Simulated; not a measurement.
# CaSn3, a composed functional: a self-consistent calculation at fixed positions

Program: an electronic-structure code (development build), plane waves with its own PAW datasets. The cell matches entry 5910066 of the Crystallography Open Database, at 1.047 times its volume per atom.

## Input

Lengths are in Å, energies in eV and positions fractional. Keys for the starting density, mixing and convergence are left out.

```yaml
crystal:
  lattice:
    - [4.805232, 0.0, 0.0]
    - [0.0, 4.805232, 0.0]
    - [0.0, 0.0, 4.805232]
  atoms:
    - { symbol: Ca, position: [0.0, 0.0, 0.0] }
    - { symbol: Sn, position: [0.0, 0.5, 0.5] }
    - { symbol: Sn, position: [0.5, 0.0, 0.5] }
    - { symbol: Sn, position: [0.5, 0.5, 0.0] }
kpoints:
  mp_grid: { grid: [2, 2, 2], shift: [0, 0, 0] }
magnetization:
  spin_polarized: false
scf:
  occupations: { method: fermi_dirac }
hamiltonian:
  pseudopotentials: { kind: paw }
  xc: { preset: r2scan0, exx: 0.377 }
basis:
  ecutwfc: 500
```

## Result

The hybrid ran on the mesh above. Its free energy and density were then corrected to a 4×4×4 mesh, by adding the change that an r2SCAN run showed between the two meshes.

- Free energy: -19937.8240 eV per cell, -4984.4560 eV per atom (its zero depends on the PAW datasets)
- Valence electrons: 52
- k-points at the start of the run: 4
- Spin: not polarised

Electrons near each atom are the smooth valence density's integral over a sphere (radii in Å: Ca 1.40, Sn 1.40). The spheres may overlap, only waves up to 11 Å⁻¹ are summed, and the values aren't ionic charges.

| Atom | Electrons |
|---|---|
| Ca 1 | 8.37 |
| Sn 2 | 12.13 |
| Sn 3 | 12.13 |
| Sn 4 | 12.13 |

Long-wave Fourier components of the smooth valence density, as its integral over the cell times exp(-iG·r), in electrons:

| h k l | d, Å | Re | Im |
|---|---|---|---|
| 0 0 1 | 4.805 | -3.46 | 0.00 |
| 0 1 0 | 4.805 | -3.46 | 0.00 |
| 1 0 0 | 4.805 | -3.46 | 0.00 |
| 0 1 1 | 3.398 | -2.96 | 0.00 |
| 0 1 -1 | 3.398 | -2.96 | 0.00 |
| 1 0 1 | 3.398 | -2.96 | 0.00 |
| 1 0 -1 | 3.398 | -2.96 | 0.00 |
| 1 1 0 | 3.398 | -2.96 | 0.00 |
| 1 -1 0 | 3.398 | -2.96 | 0.00 |
| 1 1 1 | 2.774 | 27.8 | 0.00 |
| 1 1 -1 | 2.774 | 27.8 | 0.00 |
| 1 -1 1 | 2.774 | 27.8 | 0.00 |
| 1 -1 -1 | 2.774 | 27.8 | 0.00 |
| 0 0 2 | 2.403 | 24.0 | 0.00 |

This state isn't known to be the ground state.
